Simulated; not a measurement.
# BiRbF6, r2SCAN: a self-consistent calculation at fixed positions

Program: an electronic-structure code (development build), plane waves with its own PAW datasets. The cell matches entry 1527498 of the Crystallography Open Database, at 1.027 times its volume per atom.

## Input

Lengths are in Å, energies in eV and positions fractional. Keys for the starting density, mixing and convergence are left out.

```yaml
crystal:
  lattice:
    - [3.890592, 2.246232, 2.653261]
    - [-3.890592, 2.246232, 2.653261]
    - [0.0, -4.492474, 2.653261]
  atoms:
    - { symbol: Bi, position: [0.0, 0.0, 0.0] }
    - { symbol: Rb, position: [0.5, 0.5, 0.5] }
    - { symbol: F, position: [0.716, 0.789, 0.103] }
    - { symbol: F, position: [0.103, 0.716, 0.789] }
    - { symbol: F, position: [0.789, 0.103, 0.716] }
    - { symbol: F, position: [0.284, 0.211, 0.897] }
    - { symbol: F, position: [0.897, 0.284, 0.211] }
    - { symbol: F, position: [0.211, 0.897, 0.284] }
kpoints:
  mp_grid: { grid: [4, 4, 4], shift: [0.0, 0.0, 0.0] }
magnetization:
  spin_polarized: false
scf:
  occupations: { method: gaussian, width: 0.2705 }
  lower_state_search: "off"
hamiltonian:
  pseudopotentials: { kind: paw }
  xc: r2scan
basis:
  ecutwfc: 500
```

## Result

- Free energy: -20548.4791 eV per cell, -2568.5599 eV per atom (its zero depends on the PAW datasets)
- Energy extrapolated to zero smearing: -20548.4791 eV per cell
- Valence electrons: 66
- k-points at the start of the run: 14
- Spin: not polarised

Electrons near each atom are the smooth valence density's integral over a sphere (radii in Å: Bi 1.40, Rb 1.40, F 0.96). The spheres may overlap, only waves up to 11 Å⁻¹ are summed, and the values aren't ionic charges.

| Atom | Electrons |
|---|---|
| Bi 1 | 14.02 |
| Rb 2 | 7.44 |
| F 3 | 6.78 |
| F 4 | 6.78 |
| F 5 | 6.78 |
| F 6 | 6.78 |
| F 7 | 6.78 |
| F 8 | 6.78 |

Long-wave Fourier components of the smooth valence density, as its integral over the cell times exp(-iG·r), in electrons:

| h k l | d, Å | Re | Im |
|---|---|---|---|
| 0 0 1 | 5.143 | 15.5 | 0.00 |
| 1 0 0 | 5.143 | 15.5 | 0.00 |
| 0 1 0 | 5.143 | 15.5 | 0.00 |
| 0 1 -1 | 3.891 | 11.9 | 0.00 |
| 1 0 -1 | 3.891 | 11.9 | 0.00 |
| 1 -1 0 | 3.891 | 11.9 | 0.00 |
| 0 1 1 | 3.427 | 15.9 | 0.00 |
| 1 0 1 | 3.427 | 15.9 | 0.00 |
| 1 1 0 | 3.427 | 15.9 | 0.00 |
| 1 1 -1 | 3.103 | 10.5 | 0.00 |
| 1 -1 1 | 3.103 | 10.5 | 0.00 |
| 1 -1 -1 | 3.103 | 10.5 | 0.00 |
| 1 1 1 | 2.653 | -20.5 | 0.00 |
| 0 0 2 | 2.572 | -5.30 | 0.00 |

This state isn't known to be the ground state.
